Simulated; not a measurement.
# H2Y2C, a composed functional: a self-consistent calculation at fixed positions

Program: an electronic-structure code (development build), plane waves with its own PAW datasets. The cell is strained, with displaced atoms. It was generated, and needn't be a real material.

## Input

Lengths are in Å, energies in eV and positions fractional. Keys for the starting density, mixing and convergence are left out.

```yaml
crystal:
  lattice:
    - [1.773715, 3.060126, 0.043584]
    - [-1.7955, 3.072703, 0.080654]
    - [-0.060817, 0.117677, 5.871649]
  atoms:
    - { symbol: H, position: [0.353734, 0.363269, 0.589053] }
    - { symbol: H, position: [0.632058, 0.774608, 0.420525] }
    - { symbol: "Y", position: [0.312448, 0.349957, 0.211582] }
    - { symbol: "Y", position: [0.644988, 0.632544, 0.751975] }
    - { symbol: C, position: [0.001392, 0.975551, 0.994089] }
kpoints:
  mp_grid: { grid: [4, 4, 2], shift: [0, 0, 0] }
magnetization:
  spin_polarized: false
scf:
  occupations: { method: gaussian, width: 0.0279 }
hamiltonian:
  pseudopotentials: { kind: paw }
  xc: { exchange: pbe, correlation: pbe, exx: { coeff: 0.107 } }
basis:
  ecutwfc: 420
```

## Result

The hybrid ran on the mesh above. Its free energy and density were then corrected to a 6×6×3 mesh, by adding the change that a PBE run showed between the two meshes.

- Free energy: -7984.0090 eV per cell, -1596.8018 eV per atom (its zero depends on the PAW datasets)
- Valence electrons: 28
- k-points at the start of the run: 20
- Spin: not polarised

Electrons near each atom are the smooth valence density's integral over a sphere (radii in Å: H 0.66, Y 1.40, C 1.06). The spheres may overlap, only waves up to 11 Å⁻¹ are summed, and the values aren't ionic charges.

| Atom | Electrons |
|---|---|
| H 1 | 0.71 |
| H 2 | 0.72 |
| Y 3 | 9.07 |
| Y 4 | 9.08 |
| C 5 | 3.77 |

Long-wave Fourier components of the smooth valence density, as its integral over the cell times exp(-iG·r), in electrons:

| h k l | d, Å | Re | Im |
|---|---|---|---|
| 0 0 1 | 5.867 | 4.33 | 0.44 |
| 0 1 0 | 3.093 | -4.75 | 0.27 |
| 1 0 0 | 3.075 | -3.90 | -0.81 |
| 1 1 0 | 3.064 | -2.09 | 0.01 |
| 0 0 2 | 2.934 | -6.51 | -2.11 |
| 0 1 1 | 2.780 | -4.83 | -1.49 |
| 1 1 1 | 2.762 | 10.5 | 2.86 |
| 1 0 1 | 2.727 | -4.79 | -2.06 |
| 1 0 -1 | 2.721 | 9.99 | 0.05 |
| 0 1 -1 | 2.694 | 8.24 | 0.03 |
| 1 1 -1 | 2.673 | -5.54 | -0.91 |
| 0 1 2 | 2.170 | 3.07 | 1.69 |
| 1 1 2 | 2.163 | 5.34 | 1.60 |
| 1 0 2 | 2.125 | 1.90 | 0.74 |

This state isn't known to be the ground state.
